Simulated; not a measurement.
# B2Pt6Na2, a composed functional: a self-consistent calculation at fixed positions

Program: an electronic-structure code (development build), plane waves with its own PAW datasets. The cell matches entry 1511249 of the Crystallography Open Database, at 1.011 times its volume per atom.

## Input

Lengths are in Å, energies in eV and positions fractional. Keys for the starting density, mixing and convergence are left out.

```yaml
crystal:
  lattice:
    - [2.784013, 4.822049, 0.0]
    - [-2.784013, 4.822049, 0.0]
    - [0.0, 0.0, 5.524863]
  atoms:
    - { symbol: B, position: [0.3333, 0.3334, 0.5] }
    - { symbol: B, position: [0.6666, 0.6667, 0.5] }
    - { symbol: Pt, position: [0.5, 0.5, 0.2422] }
    - { symbol: Pt, position: [0.5, 0.0, 0.2422] }
    - { symbol: Pt, position: [0.0, 0.5, 0.2422] }
    - { symbol: Pt, position: [0.0, 0.5, 0.7578] }
    - { symbol: Pt, position: [0.5, 0.0, 0.7578] }
    - { symbol: Pt, position: [0.5, 0.5, 0.7578] }
    - { symbol: Na, position: [0.0, 0.0, 0.0] }
    - { symbol: Na, position: [0.0, 0.0, 0.5] }
kpoints:
  mp_grid: { grid: [4, 4, 3], shift: [0.0, 0.0, 0.5] }
magnetization:
  spin_polarized: false
scf:
  occupations: { method: fermi_dirac }
  lower_state_search: "off"
hamiltonian:
  pseudopotentials: { kind: paw }
  xc: { exchange: r2scan, correlation: pbe }
basis:
  ecutwfc: 500
```

## Result

- Free energy: -78504.1741 eV per cell, -7850.4174 eV per atom (its zero depends on the PAW datasets)
- Energy extrapolated to zero smearing: -78504.1145 eV per cell
- Valence electrons: 132
- k-points at the start of the run: 14
- Spin: not polarised

Electrons near each atom are the smooth valence density's integral over a sphere (radii in Å: B 1.15, Pt 1.40, Na 1.40). The spheres may overlap, only waves up to 11 Å⁻¹ are summed, and the values aren't ionic charges.

| Atom | Electrons |
|---|---|
| B 1 | 3.36 |
| B 2 | 3.36 |
| Pt 3 | 17.21 |
| Pt 4 | 17.21 |
| Pt 5 | 17.21 |
| Pt 6 | 17.21 |
| Pt 7 | 17.21 |
| Pt 8 | 17.21 |
| Na 9 | 8.41 |
| Na 10 | 8.38 |

Long-wave Fourier components of the smooth valence density, as its integral over the cell times exp(-iG·r), in electrons:

| h k l | d, Å | Re | Im |
|---|---|---|---|
| 0 0 1 | 5.525 | -0.17 | 0.00 |
| 0 1 0 | 4.822 | -16.0 | 0.00 |
| 1 0 0 | 4.822 | -16.0 | 0.00 |
| 1 1 0 | 4.822 | -16.0 | 0.00 |
| 0 1 1 | 3.633 | 0.54 | 0.00 |
| 0 1 -1 | 3.633 | 0.54 | 0.00 |
| 1 0 1 | 3.633 | 0.54 | 0.00 |
| 1 0 -1 | 3.633 | 0.54 | 0.00 |
| 1 1 1 | 3.633 | 0.54 | 0.00 |
| 1 1 -1 | 3.633 | 0.54 | 0.00 |
| 1 -1 0 | 2.784 | -5.25 | 0.00 |
| 1 2 0 | 2.784 | -5.25 | 0.00 |
| 2 1 0 | 2.784 | -5.25 | 0.00 |
| 0 0 2 | 2.762 | -44.4 | 0.00 |

This state isn't known to be the ground state.
